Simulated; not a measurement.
# LaI, PBE with spin-orbit coupling: a self-consistent calculation at fixed positions

Program: an electronic-structure code (development build), plane waves with its own PAW datasets. The cell is a known structure type with other elements put in, at an estimated volume. It was generated, and needn't be a real material.

## Input

Lengths are in Å, energies in eV and positions fractional. Keys for the starting density, mixing and convergence are left out.

```yaml
crystal:
  lattice:
    - [0.0, 3.328223, 3.328223]
    - [3.328223, 0.0, 3.328223]
    - [3.328223, 3.328223, 0.0]
  atoms:
    - { symbol: La, position: [0.0, 0.0, 0.0] }
    - { symbol: I, position: [0.5, 0.5, 0.5] }
kpoints:
  mp_grid: { grid: [5, 5, 5], shift: [0.0, 0.0, 0.0] }
magnetization:
  noncollinear: true
  spin_orbit: true
scf:
  occupations: { method: fermi_dirac }
hamiltonian:
  pseudopotentials: { kind: paw_fr }
  xc: pbe
basis:
  ecutwfc: 420
```

## Result

- Free energy: -13773.1668 eV per cell, -6886.5834 eV per atom (its zero depends on the PAW datasets)
- Energy extrapolated to zero smearing: -13773.1236 eV per cell
- Valence electrons: 28
- k-points at the start of the run: 10
- Spin: spinor wavefunctions, with every site's spin moment under 0.01 μB

Electrons near each atom are the smooth valence density's integral over a sphere (radii in Å: La 1.40, I 1.40). The spheres may overlap, only waves up to 11 Å⁻¹ are summed, and the values aren't ionic charges.

| Atom | Electrons |
|---|---|
| La 1 | 8.23 |
| I 2 | 15.15 |

Long-wave Fourier components of the smooth valence density, as its integral over the cell times exp(-iG·r), in electrons:

| h k l | d, Å | Re | Im |
|---|---|---|---|
| 0 0 1 | 3.843 | -6.43 | 0.00 |
| 0 1 0 | 3.843 | -6.43 | 0.00 |
| 1 0 0 | 3.843 | -6.43 | 0.00 |
| 1 1 1 | 3.843 | -6.43 | 0.00 |
| 0 1 1 | 3.328 | 15.6 | 0.00 |
| 1 0 1 | 3.328 | 15.6 | 0.00 |
| 1 1 0 | 3.328 | 15.6 | 0.00 |
| 0 1 -1 | 2.353 | 10.4 | 0.00 |
| 1 0 -1 | 2.353 | 10.4 | 0.00 |
| 1 1 2 | 2.353 | 10.4 | 0.00 |
| 1 2 1 | 2.353 | 10.4 | 0.00 |
| 1 -1 0 | 2.353 | 10.4 | 0.00 |
| 2 1 1 | 2.353 | 10.4 | 0.00 |
| 0 1 2 | 2.007 | -5.01 | 0.00 |

This state isn't known to be the ground state.
